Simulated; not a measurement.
# O8S2Hg4, r2SCAN: a self-consistent calculation at fixed positions

Program: an electronic-structure code (development build), plane waves with its own PAW datasets. The cell is disordered. It was generated, and needn't be a real material.

## Input

Lengths are in Å, energies in eV and positions fractional. Keys for the starting density, mixing and convergence are left out.

```yaml
crystal:
  lattice:
    - [6.340684, -0.476532, 0.906242]
    - [-0.156191, 5.987958, 0.112797]
    - [-0.497772, 0.754742, 6.695594]
  atoms:
    - { symbol: O, position: [0.271407, 0.978551, 0.41472] }
    - { symbol: O, position: [0.439506, 0.624652, 0.878542] }
    - { symbol: O, position: [0.692519, 0.391356, 0.849253] }
    - { symbol: O, position: [0.899831, 0.812655, 0.417123] }
    - { symbol: S, position: [0.229555, 0.67898, 0.190764] }
    - { symbol: S, position: [0.046522, 0.56663, 0.695008] }
    - { symbol: O, position: [0.674615, 0.054914, 0.750659] }
    - { symbol: O, position: [0.505961, 0.010766, 0.154664] }
    - { symbol: O, position: [0.665829, 0.080768, 0.423653] }
    - { symbol: O, position: [0.508131, 0.382104, 0.136821] }
    - { symbol: Hg, position: [0.016499, 0.212713, 0.175384] }
    - { symbol: Hg, position: [0.804552, 0.750827, 0.039478] }
    - { symbol: Hg, position: [0.466099, 0.458797, 0.523511] }
    - { symbol: Hg, position: [0.248441, 0.011936, 0.81142] }
kpoints:
  mp_grid: { grid: [3, 3, 3], shift: [0.0, 0.5, 0.5] }
magnetization:
  spin_polarized: false
scf:
  occupations: { method: fermi_dirac }
  lower_state_search: "off"
hamiltonian:
  pseudopotentials: { kind: paw }
  xc: r2scan
basis:
  ecutwfc: 500
```

## Result

- Free energy: -61631.4271 eV per cell, -4402.2448 eV per atom (its zero depends on the PAW datasets)
- Energy extrapolated to zero smearing: -61631.2347 eV per cell
- Valence electrons: 140
- k-points at the start of the run: 14
- Spin: not polarised

Electrons near each atom are the smooth valence density's integral over a sphere (radii in Å: O 0.95, S 1.32, Hg 1.40). The spheres may overlap, only waves up to 11 Å⁻¹ are summed, and the values aren't ionic charges.

| Atom | Electrons |
|---|---|
| O 1 | 5.21 |
| O 2 | 5.25 |
| O 3 | 5.18 |
| O 4 | 5.21 |
| S 5 | 4.75 |
| S 6 | 4.74 |
| O 7 | 5.17 |
| O 8 | 5.17 |
| O 9 | 5.14 |
| O 10 | 5.19 |
| Hg 11 | 18.27 |
| Hg 12 | 18.24 |
| Hg 13 | 18.21 |
| Hg 14 | 18.27 |

Long-wave Fourier components of the smooth valence density, as the integral over the cell of the density times exp(-iG·r), in electrons:

| h k l | d, Å | Re | Im |
|---|---|---|---|
| 0 0 1 | 6.679 | 14.0 | -4.16 |
| 1 0 0 | 6.375 | -8.25 | -1.60 |
| 0 1 0 | 5.905 | 9.30 | -1.50 |
| 1 0 1 | 4.789 | 24.4 | -4.44 |
| 0 1 1 | 4.764 | 2.93 | 7.83 |
| 1 -1 0 | 4.581 | 23.4 | -11.6 |
| 1 0 -1 | 4.453 | 6.06 | 23.3 |
| 0 1 -1 | 4.147 | 13.8 | 8.72 |
| 1 1 0 | 4.120 | 6.46 | -4.55 |
| 1 -1 -1 | 3.880 | -15.5 | 5.72 |
| 1 1 1 | 3.756 | -13.3 | -13.1 |
| 1 -1 1 | 3.684 | 20.3 | -6.55 |
| 0 0 2 | 3.340 | 1.77 | -3.64 |
| 1 1 -1 | 3.301 | -19.4 | -22.5 |

This state isn't known to be the ground state.
